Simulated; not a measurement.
# DyCe7O16, r2SCAN: a self-consistent calculation at fixed positions

Program: an electronic-structure code (development build), plane waves with its own PAW datasets. The cell is a crystal's, with a point defect. It was generated, and needn't be a real material.

## Input

Lengths are in Å, energies in eV and positions fractional. Keys for the starting density, mixing and convergence are left out.

```yaml
crystal:
  lattice:
    - [0.0, 5.46635956, 5.46635956]
    - [5.46635956, 0.0, 5.46635956]
    - [5.46635956, 5.46635956, 0.0]
  atoms:
    - { symbol: Dy, position: [0.0, 0.0, 0.0], spin: 4.0 }
    - { symbol: Ce, position: [0.0, 0.0, 0.5] }
    - { symbol: Ce, position: [0.0, 0.5, 0.0] }
    - { symbol: Ce, position: [0.0, 0.5, 0.5] }
    - { symbol: Ce, position: [0.5, 0.0, 0.0] }
    - { symbol: Ce, position: [0.5, 0.0, 0.5] }
    - { symbol: Ce, position: [0.5, 0.5, 0.0] }
    - { symbol: Ce, position: [0.5, 0.5, 0.5] }
    - { symbol: O, position: [0.126684409, 0.126684409, 0.126684409] }
    - { symbol: O, position: [0.126684409, 0.126684409, 0.619946773] }
    - { symbol: O, position: [0.126684409, 0.619946773, 0.126684409] }
    - { symbol: O, position: [0.125, 0.625, 0.625] }
    - { symbol: O, position: [0.619946773, 0.126684409, 0.126684409] }
    - { symbol: O, position: [0.625, 0.125, 0.625] }
    - { symbol: O, position: [0.625, 0.625, 0.125] }
    - { symbol: O, position: [0.625, 0.625, 0.625] }
    - { symbol: O, position: [0.375, 0.375, 0.375] }
    - { symbol: O, position: [0.375, 0.375, 0.875] }
    - { symbol: O, position: [0.375, 0.875, 0.375] }
    - { symbol: O, position: [0.380053227, 0.873315591, 0.873315591] }
    - { symbol: O, position: [0.875, 0.375, 0.375] }
    - { symbol: O, position: [0.873315591, 0.380053227, 0.873315591] }
    - { symbol: O, position: [0.873315591, 0.873315591, 0.380053227] }
    - { symbol: O, position: [0.873315591, 0.873315591, 0.873315591] }
kpoints:
  mp_grid: { grid: [3, 3, 3], shift: [0.0, 0.0, 0.0] }
magnetization:
  spin_polarized: true
scf:
  occupations: { method: fermi_dirac }
hamiltonian:
  pseudopotentials: { kind: paw }
  xc: r2scan
basis:
  ecutwfc: 500
total_charge: -2
```

## Result

- Free energy: -65865.4121 eV per cell, -2744.3922 eV per atom (its zero depends on the PAW datasets)
- Energy extrapolated to zero smearing: -65865.1884 eV per cell
- Valence electrons: 202
- k-points at the start of the run: 14 (the crystal's symmetry wasn't imposed)
- Spin: collinear

Electrons near each atom are the smooth valence density's integral over a sphere (radii in Å: Dy 1.40, Ce 1.40, O 0.95). The spheres may overlap, only waves up to 11 Å⁻¹ are summed, and the values aren't ionic charges. The spin moments are the program's own, from other spheres that don't overlap.

| Atom | Electrons | Spin moment, μB |
|---|---|---|
| Dy 1 | 17.77 | 4.92 |
| Ce 2 | 9.43 | -0.02 |
| Ce 3 | 9.43 | -0.02 |
| Ce 4 | 9.43 | -0.02 |
| Ce 5 | 9.43 | -0.02 |
| Ce 6 | 9.43 | -0.02 |
| Ce 7 | 9.43 | -0.02 |
| Ce 8 | 9.43 | -0.03 |
| O 9 | 5.74 | 0.01 |
| O 10 | 5.74 | 0.01 |
| O 11 | 5.74 | 0.01 |
| O 12 | 5.75 | 0.00 |
| O 13 | 5.74 | 0.01 |
| O 14 | 5.75 | 0.00 |
| O 15 | 5.75 | 0.00 |
| O 16 | 5.75 | 0.00 |
| O 17 | 5.75 | 0.00 |
| O 18 | 5.75 | 0.00 |
| O 19 | 5.75 | 0.00 |
| O 20 | 5.74 | 0.01 |
| O 21 | 5.75 | 0.00 |
| O 22 | 5.74 | 0.01 |
| O 23 | 5.74 | 0.01 |
| O 24 | 5.74 | 0.01 |

Long-wave Fourier components of the smooth valence density, as its integral over the cell times exp(-iG·r), in electrons:

| h k l | d, Å | Re | Im |
|---|---|---|---|
| 1 1 1 | 6.312 | 7.66 | 0.00 |
| 0 0 1 | 6.312 | 7.66 | 0.00 |
| 0 1 0 | 6.312 | 7.66 | 0.00 |
| 1 0 0 | 6.312 | 7.66 | 0.00 |
| 0 1 1 | 5.466 | 7.21 | 0.00 |
| 1 0 1 | 5.466 | 7.21 | 0.00 |
| 1 1 0 | 5.466 | 7.21 | 0.00 |
| 0 1 -1 | 3.865 | 8.19 | 0.00 |
| 1 0 -1 | 3.865 | 8.19 | 0.00 |
| 1 1 2 | 3.865 | 8.18 | 0.00 |
| 1 2 1 | 3.865 | 8.19 | 0.00 |
| 1 -1 0 | 3.865 | 8.18 | 0.00 |
| 2 1 1 | 3.865 | 8.19 | 0.00 |
| 0 1 2 | 3.296 | 7.92 | 0.00 |

This state isn't known to be the ground state. An open f shell has many self-consistent states, and a run often ends in a higher one.
